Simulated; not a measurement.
# AuCl5Cu, r2SCAN with spin-orbit coupling: a self-consistent calculation at fixed positions

Program: an electronic-structure code (development build), plane waves with its own PAW datasets. The cell is a known structure type with other elements put in, then strained and with its atoms displaced. It was generated, and needn't be a real material.

## Input

Lengths are in Å, energies in eV and positions fractional. Keys for the starting density, mixing and convergence are left out.

```yaml
crystal:
  lattice:
    - [6.693529, -0.051207, -0.005639]
    - [-0.007181, 6.077208, -0.013147]
    - [-0.676598, -1.367748, 4.255874]
  atoms:
    - { symbol: Au, position: [0.991305, 0.017714, 0.035203] }
    - { symbol: Cl, position: [0.168258, 0.282157, 0.789139] }
    - { symbol: Cl, position: [0.86498, 0.708742, 0.158277] }
    - { symbol: Cl, position: [0.506958, 0.483739, 0.488079] }
    - { symbol: Cl, position: [0.705487, 0.14598, 0.910543] }
    - { symbol: Cl, position: [0.321492, 0.875657, 0.130784] }
    - { symbol: Cu, position: [0.498914, 0.490766, 0.010477], spin: 1, spin_axis: [0.39838, -0.34111, 0.85143] }
kpoints:
  mp_grid: { grid: [3, 3, 4], shift: [0.5, 0.0, 0.5] }
magnetization:
  noncollinear: true
  spin_orbit: true
scf:
  occupations: { method: fermi_dirac }
hamiltonian:
  pseudopotentials: { kind: paw_fr }
  xc: r2scan
basis:
  ecutwfc: 500
```

## Result

- Free energy: -25186.5549 eV per cell, -3598.0793 eV per atom (its zero depends on the PAW datasets)
- Energy extrapolated to zero smearing: -25186.5100 eV per cell
- Valence electrons: 73
- k-points at the start of the run: 36
- Spin: spinor wavefunctions, with every site's spin moment under 0.01 μB

Electrons near each atom are the smooth valence density's integral over a sphere (radii in Å: Au 1.40, Cl 1.28, Cu 1.40). The spheres may overlap, only waves up to 11 Å⁻¹ are summed, and the values aren't ionic charges.

| Atom | Electrons |
|---|---|
| Au 1 | 17.91 |
| Cl 2 | 6.12 |
| Cl 3 | 6.19 |
| Cl 4 | 6.26 |
| Cl 5 | 6.37 |
| Cl 6 | 6.17 |
| Cu 7 | 18.35 |

Long-wave Fourier components of the smooth valence density, as its integral over the cell times exp(-iG·r), in electrons:

| h k l | d, Å | Re | Im |
|---|---|---|---|
| 1 0 0 | 6.609 | -4.27 | 0.64 |
| 0 1 0 | 5.779 | -1.88 | -3.96 |
| 1 -1 0 | 4.479 | 33.2 | 0.13 |
| 0 0 1 | 4.252 | 36.7 | -4.93 |
| 1 1 0 | 4.232 | 31.0 | 0.52 |
| 0 1 -1 | 4.080 | -5.99 | 1.01 |
| 1 0 -1 | 3.865 | 0.56 | 3.37 |
| 1 1 -1 | 3.659 | 26.0 | 5.68 |
| 1 0 1 | 3.343 | 2.36 | 0.91 |
| 1 -1 1 | 3.310 | 12.8 | -1.18 |
| 2 0 0 | 3.304 | 23.0 | 2.80 |
| 0 1 1 | 3.010 | 12.0 | -3.34 |
| 2 -1 0 | 2.942 | -0.02 | 2.27 |
| 1 -1 -1 | 2.898 | 24.0 | 3.04 |

This state isn't known to be the ground state.
